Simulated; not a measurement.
# MgPNi3, PBE: a self-consistent calculation at fixed positions

Program: an electronic-structure code (development build), plane waves with its own PAW datasets. The cell is a known structure type with other elements put in, at an estimated volume. It was generated, and needn't be a real material.

## Input

Lengths are in Å, energies in eV and positions fractional. Keys for the starting density, mixing and convergence are left out.

```yaml
crystal:
  lattice:
    - [4.03025973, 0.0, 0.0]
    - [0.0, 4.03025973, 0.0]
    - [0.0, 0.0, 4.03025973]
  atoms:
    - { symbol: Mg, position: [0.0, 0.0, 0.0] }
    - { symbol: P, position: [0.5, 0.5, 0.5] }
    - { symbol: Ni, position: [0.0, 0.5, 0.5], spin: 2, spin_axis: [0.17698, -0.45444, -0.87302] }
    - { symbol: Ni, position: [0.5, 0.0, 0.5], spin: 2, spin_axis: [-0.21096, 0.12287, 0.96974] }
    - { symbol: Ni, position: [0.5, 0.5, 0.0], spin: 2, spin_axis: [-0.32924, 0.54161, -0.77347] }
kpoints:
  mp_grid: { grid: [5, 5, 5], shift: [0.5, 0.5, 0.5] }
magnetization:
  noncollinear: true
  spin_orbit: false
scf:
  occupations: { method: fermi_dirac }
hamiltonian:
  pseudopotentials: { kind: paw }
  xc: pbe
basis:
  ecutwfc: 420
```

## Result

- Free energy: -20199.4720 eV per cell, -4039.8944 eV per atom (its zero depends on the PAW datasets)
- Energy extrapolated to zero smearing: -20199.4431 eV per cell
- Valence electrons: 69
- k-points at the start of the run: 27
- Spin: spinor wavefunctions, with every site's spin moment under 0.01 μB

Electrons near each atom are the smooth valence density's integral over a sphere (radii in Å: Mg 1.40, P 1.39, Ni 1.38). The spheres may overlap, only waves up to 11 Å⁻¹ are summed, and the values aren't ionic charges.

| Atom | Electrons |
|---|---|
| Mg 1 | 8.85 |
| P 2 | 6.88 |
| Ni 3 | 18.09 |
| Ni 4 | 18.09 |
| Ni 5 | 18.09 |

Long-wave Fourier components of the smooth valence density, as its integral over the cell times exp(-iG·r), in electrons:

| h k l | d, Å | Re | Im |
|---|---|---|---|
| 0 0 1 | 4.030 | -10.2 | 0.00 |
| 0 1 0 | 4.030 | -10.2 | 0.00 |
| 1 0 0 | 4.030 | -10.2 | 0.00 |
| 0 1 1 | 2.850 | -4.79 | 0.00 |
| 0 1 -1 | 2.850 | -4.79 | 0.00 |
| 1 0 1 | 2.850 | -4.79 | 0.00 |
| 1 0 -1 | 2.850 | -4.79 | 0.00 |
| 1 1 0 | 2.850 | -4.79 | 0.00 |
| 1 -1 0 | 2.850 | -4.79 | 0.00 |
| 1 1 1 | 2.327 | 40.6 | 0.00 |
| 1 1 -1 | 2.327 | 40.6 | 0.00 |
| 1 -1 1 | 2.327 | 40.6 | 0.00 |
| 1 -1 -1 | 2.327 | 40.6 | 0.00 |
| 0 0 2 | 2.015 | 37.7 | 0.00 |

This state isn't known to be the ground state.
